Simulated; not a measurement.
# NCaIr3, PBEsol: a self-consistent calculation at fixed positions

Program: an electronic-structure code (development build), plane waves with its own PAW datasets. The cell is a crystal's, with a point defect. It was generated, and needn't be a real material.

## Input

Lengths are in Å, energies in eV and positions fractional. Keys for the starting density, mixing and convergence are left out.

```yaml
crystal:
  lattice:
    - [4.229501, 0.014526, -0.037833]
    - [0.014526, 4.229157, 0.002648]
    - [-0.037833, 0.002648, 4.232615]
  atoms:
    - { symbol: "N", position: [0.502665, 0.539976, 0.467242] }
    - { symbol: Ca, position: [0.992863, 0.035554, 0.965191] }
    - { symbol: Ir, position: [0.017028, 0.479307, 0.451662] }
    - { symbol: Ir, position: [0.526344, 0.069419, 0.517225] }
    - { symbol: Ir, position: [0.475787, 0.516874, 0.019094] }
kpoints:
  mp_grid: { grid: [4, 4, 4], shift: [0.5, 0.0, 0.5] }
magnetization:
  spin_polarized: false
scf:
  occupations: { method: cold, width: 0.0275 }
  lower_state_search: "off"
hamiltonian:
  pseudopotentials: { kind: paw }
  xc: pbesol
basis:
  ecutwfc: 420
```

## Result

- Free energy: -37567.2560 eV per cell, -7513.4512 eV per atom (its zero depends on the PAW datasets)
- Energy extrapolated to zero smearing: -37567.2557 eV per cell
- Valence electrons: 66
- k-points at the start of the run: 32
- Spin: not polarised

Electrons near each atom are the smooth valence density's integral over a sphere (radii in Å: N 1.02, Ca 1.40, Ir 1.40). The spheres may overlap, only waves up to 11 Å⁻¹ are summed, and the values aren't ionic charges.

| Atom | Electrons |
|---|---|
| N 1 | 5.10 |
| Ca 2 | 8.81 |
| Ir 3 | 16.07 |
| Ir 4 | 16.08 |
| Ir 5 | 16.15 |

Long-wave Fourier components of the smooth valence density, as its integral over the cell times exp(-iG·r), in electrons:

| h k l | d, Å | Re | Im |
|---|---|---|---|
| 0 0 1 | 4.232 | -8.97 | -3.24 |
| 0 1 0 | 4.229 | -10.5 | -6.41 |
| 1 0 0 | 4.229 | -9.18 | -0.82 |
| 1 0 -1 | 3.018 | -0.15 | -0.97 |
| 1 1 0 | 3.001 | 0.38 | 4.03 |
| 0 1 1 | 2.994 | -0.35 | 11.4 |
| 0 1 -1 | 2.990 | -1.64 | -2.51 |
| 1 -1 0 | 2.980 | -1.13 | 4.45 |
| 1 0 1 | 2.965 | -1.59 | -2.83 |
| 1 1 -1 | 2.462 | 24.2 | -5.17 |
| 1 -1 -1 | 2.452 | 23.2 | 1.96 |
| 1 1 1 | 2.434 | 22.9 | -2.85 |
| 1 -1 1 | 2.421 | 24.6 | 3.79 |
| 0 0 2 | 2.116 | 22.9 | 3.14 |

This state isn't known to be the ground state.
